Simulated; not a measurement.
# O8Li2K4Cr2, a composed functional: a self-consistent calculation at fixed positions

Program: an electronic-structure code (development build), plane waves with its own PAW datasets. The cell is a known structure type with other elements put in, at an estimated volume. It was generated, and needn't be a real material.

## Input

Lengths are in Å, energies in eV and positions fractional. Keys for the starting density, mixing and convergence are left out.

```yaml
crystal:
  lattice:
    - [4.15482174, 3.85062842, 0.0]
    - [4.15482174, -3.85062842, 0.0]
    - [0.03004174, 0.0, -7.48448568]
  atoms:
    - { symbol: O, position: [0.0924, 0.0924, 0.8402] }
    - { symbol: O, position: [0.9076, 0.9076, 0.1598] }
    - { symbol: O, position: [0.2781, 0.2781, 0.5289] }
    - { symbol: O, position: [0.7219, 0.7219, 0.4711] }
    - { symbol: O, position: [0.2066, 0.564, 0.8283] }
    - { symbol: O, position: [0.436, 0.7934, 0.1717] }
    - { symbol: O, position: [0.7934, 0.436, 0.1717] }
    - { symbol: O, position: [0.564, 0.2066, 0.8283] }
    - { symbol: Li, position: [0.1751, 0.8249, 0.0] }
    - { symbol: Li, position: [0.8249, 0.1751, 0.0] }
    - { symbol: K, position: [0.2178, 0.7822, 0.5] }
    - { symbol: K, position: [0.7822, 0.2178, 0.5] }
    - { symbol: Cr, position: [0.7146, 0.7146, 0.2443] }
    - { symbol: Cr, position: [0.2854, 0.2854, 0.7557] }
    - { symbol: K, position: [0.2966, 0.2966, 0.1782] }
    - { symbol: K, position: [0.7034, 0.7034, 0.8218] }
kpoints:
  mp_grid: { grid: [3, 3, 3], shift: [0.5, 0.5, 0.5] }
magnetization:
  spin_polarized: false
scf:
  occupations: { method: fermi_dirac }
  lower_state_search: "off"
hamiltonian:
  pseudopotentials: { kind: paw }
  xc:
    exchange: { pbe: { weight: 1.0, kappa: 0.703, mu: 0.1684 } }
    correlation: pbesol
basis:
  ecutwfc: 420
```

## Result

- Free energy: -17771.9100 eV per cell, -1110.7444 eV per atom (its zero depends on the PAW datasets)
- Energy extrapolated to zero smearing: -17771.7061 eV per cell
- Valence electrons: 118
- k-points at the start of the run: 10
- Spin: not polarised

Electrons near each atom are the smooth valence density's integral over a sphere (radii in Å: O 0.95, Li 1.40, K 1.40, Cr 1.40). The spheres may overlap, only waves up to 11 Å⁻¹ are summed, and the values aren't ionic charges.

| Atom | Electrons |
|---|---|
| O 1 | 5.69 |
| O 2 | 5.69 |
| O 3 | 5.67 |
| O 4 | 5.67 |
| O 5 | 5.68 |
| O 6 | 5.68 |
| O 7 | 5.68 |
| O 8 | 5.68 |
| Li 9 | 3.63 |
| Li 10 | 3.63 |
| K 11 | 7.86 |
| K 12 | 7.86 |
| Cr 13 | 16.12 |
| Cr 14 | 16.12 |
| K 15 | 7.85 |
| K 16 | 7.85 |

Long-wave Fourier components of the smooth valence density, as its integral over the cell times exp(-iG·r), in electrons:

| h k l | d, Å | Re | Im |
|---|---|---|---|
| 0 0 1 | 7.484 | 3.08 | 0.00 |
| 0 1 0 | 5.648 | -4.26 | 0.00 |
| 1 0 0 | 5.648 | -4.26 | 0.00 |
| 0 1 1 | 4.514 | 23.8 | 0.00 |
| 1 0 1 | 4.514 | 23.8 | 0.00 |
| 0 1 -1 | 4.503 | -21.9 | 0.00 |
| 1 0 -1 | 4.503 | -21.9 | 0.00 |
| 1 1 0 | 4.155 | -16.1 | 0.00 |
| 1 -1 0 | 3.851 | 27.2 | 0.00 |
| 0 0 2 | 3.742 | -18.0 | 0.00 |
| 1 1 1 | 3.639 | -13.3 | 0.00 |
| 1 1 -1 | 3.626 | 13.5 | 0.00 |
| 1 -1 1 | 3.424 | 3.52 | 0.00 |
| 1 -1 -1 | 3.424 | 3.52 | 0.00 |

This state isn't known to be the ground state.
